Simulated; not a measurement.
# RuNaO2, LDA with spin-orbit coupling: a self-consistent calculation at fixed positions

Program: an electronic-structure code (development build), plane waves with its own PAW datasets. The cell is strained, with displaced atoms. It was generated, and needn't be a real material.

## Input

Lengths are in Å, energies in eV and positions fractional. Keys for the starting density, mixing and convergence are left out.

```yaml
crystal:
  lattice:
    - [1.464463, 2.554083, 0.010445]
    - [-1.416276, 2.526262, -0.008166]
    - [0.017835, -1.691048, 5.394481]
  atoms:
    - { symbol: Ru, position: [0.483487, 0.463107, 0.478184], spin: 2, spin_axis: [0.95266, -0.00755, -0.30394] }
    - { symbol: Na, position: [0.998144, 0.039291, 0.991405] }
    - { symbol: O, position: [0.168714, 0.291234, 0.708911] }
    - { symbol: O, position: [0.776832, 0.750676, 0.296657] }
kpoints:
  mp_grid: { grid: [7, 7, 4], shift: [0.0, 0.0, 0.0] }
magnetization:
  noncollinear: true
  spin_orbit: true
scf:
  occupations: { method: fermi_dirac }
hamiltonian:
  pseudopotentials: { kind: paw_fr }
  xc: lda
basis:
  ecutwfc: 420
```

## Result

- Free energy: -8335.9783 eV per cell, -2083.9946 eV per atom (its zero depends on the PAW datasets)
- Energy extrapolated to zero smearing: -8335.9276 eV per cell
- Valence electrons: 37
- k-points at the start of the run: 196
- Spin: spinor wavefunctions
- Total spin moment of the cell: about (0.3, 0.4, 0.0) μB

Electrons near each atom are the smooth valence density's integral over a sphere (radii in Å: Ru 1.40, Na 1.40, O 0.95). The spheres may overlap, only waves up to 11 Å⁻¹ are summed, and the values aren't ionic charges. The spin moments are the program's own, under a smooth weight round each atom that overlaps its neighbours', so an atom can show some of a neighbour's spin and they needn't add up to the total.

| Atom | Electrons | Spin moment (x, y, z), μB |
|---|---|---|
| Ru 1 | 16.05 | 0.24, 0.31, -0.03 |
| Na 2 | 8.70 | 0.00, 0.00, 0.00 |
| O 3 | 5.72 | 0.06, 0.07, -0.01 |
| O 4 | 5.85 | 0.07, 0.09, -0.01 |

Long-wave Fourier components of the smooth valence density, as the integral over the cell of the density times exp(-iG·r), in electrons:

| h k l | d, Å | Re | Im |
|---|---|---|---|
| 0 0 1 | 5.395 | -8.30 | -1.30 |
| 0 0 2 | 2.697 | 7.52 | 3.29 |
| 1 1 -1 | 2.509 | -1.49 | -3.29 |
| 1 0 0 | 2.500 | 0.73 | -0.34 |
| 0 1 0 | 2.452 | -2.69 | -3.15 |
| 1 1 0 | 2.424 | 5.75 | 0.85 |
| 1 0 -1 | 2.404 | 6.30 | -1.92 |
| 0 1 -1 | 2.383 | 6.41 | -0.29 |
| 1 0 1 | 2.154 | 17.3 | 2.77 |
| 1 1 -2 | 2.151 | 18.0 | -1.03 |
| 0 1 1 | 2.108 | 17.6 | 0.30 |
| 1 1 1 | 1.999 | 2.78 | -3.56 |
| 0 1 -2 | 1.981 | 2.87 | -1.96 |
| 1 0 -2 | 1.980 | 0.72 | 0.71 |

This state isn't known to be the ground state.
